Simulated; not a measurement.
# Ni4Si4Yb2, PBE +U: a self-consistent calculation at fixed positions

Program: an electronic-structure code (development build), plane waves with its own PAW datasets. The cell matches entry 1537821 of the Crystallography Open Database, at 0.964 times its volume per atom.

## Input

Lengths are in Å, energies in eV and positions fractional. Keys for the starting density, mixing and convergence are left out.

```yaml
crystal:
  lattice:
    - [0.0, 0.0, 9.39730307]
    - [-3.85256827, 3.85256827, 0.0]
    - [1.92628414, 1.92628414, -4.69865153]
  atoms:
    - { symbol: Ni, position: [0.0, 0.75, 0.5] }
    - { symbol: Ni, position: [0.5, 0.25, 0.5] }
    - { symbol: Ni, position: [0.0, 0.25, 0.5] }
    - { symbol: Ni, position: [0.5, 0.75, 0.5] }
    - { symbol: Si, position: [0.375, 0.0, 0.0] }
    - { symbol: Si, position: [0.875, 0.5, 0.0] }
    - { symbol: Si, position: [0.125, 0.5, 0.0] }
    - { symbol: Si, position: [0.625, 0.0, 0.0] }
    - { symbol: Yb, position: [0.0, 0.0, 0.0] }
    - { symbol: Yb, position: [0.5, 0.5, 0.0] }
kpoints:
  mp_grid: { grid: [4, 4, 7], shift: [0.5, 0.5, 0.0] }
magnetization:
  spin_polarized: true
scf:
  occupations: { method: fermi_dirac }
hamiltonian:
  pseudopotentials: { kind: paw }
  xc: pbe
  hubbard:
    projectors: all-electron-ortho-atomic
    sites:
      - { species: Ni, l: d, u_eff: 5.59 }
      - { species: Yb, l: f, u_eff: 2.08 }
basis:
  ecutwfc: 420
```

## Result

- Free energy: -53488.1986 eV per cell, -5348.8199 eV per atom (its zero depends on the PAW datasets)
- Energy extrapolated to zero smearing: -53488.0512 eV per cell
- Valence electrons: 136
- k-points at the start of the run: 28
- Spin: collinear, with every site's spin moment under 0.01 μB

Electrons near each atom are the smooth valence density's integral over a sphere (radii in Å: Ni 1.38, Si 1.40, Yb 1.40). The spheres may overlap, only waves up to 11 Å⁻¹ are summed, and the values aren't ionic charges.

| Atom | Electrons |
|---|---|
| Ni 1 | 18.30 |
| Ni 2 | 18.30 |
| Ni 3 | 18.30 |
| Ni 4 | 18.30 |
| Si 5 | 3.87 |
| Si 6 | 3.87 |
| Si 7 | 3.87 |
| Si 8 | 3.87 |
| Yb 9 | 22.22 |
| Yb 10 | 22.22 |

Long-wave Fourier components of the smooth valence density, as its integral over the cell times exp(-iG·r), in electrons:

| h k l | d, Å | Re | Im |
|---|---|---|---|
| 2 0 -1 | 4.699 | -23.7 | 0.00 |
| 1 1 0 | 3.565 | 31.5 | 0.00 |
| 1 -1 0 | 3.565 | 31.5 | 0.00 |
| 1 1 -1 | 3.565 | 31.5 | 0.00 |
| 1 -1 -1 | 3.565 | 31.5 | 0.00 |
| 0 0 1 | 2.724 | -18.2 | 0.00 |
| 0 2 0 | 2.724 | -18.2 | 0.00 |
| 3 1 -1 | 2.430 | 29.7 | 0.00 |
| 3 -1 -1 | 2.430 | 29.7 | 0.00 |
| 3 1 -2 | 2.430 | 29.7 | 0.00 |
| 3 -1 -2 | 2.430 | 29.7 | 0.00 |
| 2 0 0 | 2.357 | 75.4 | 0.00 |
| 2 0 -2 | 2.357 | 75.4 | 0.00 |
| 2 2 -1 | 2.357 | 75.4 | 0.00 |

This state isn't known to be the ground state.
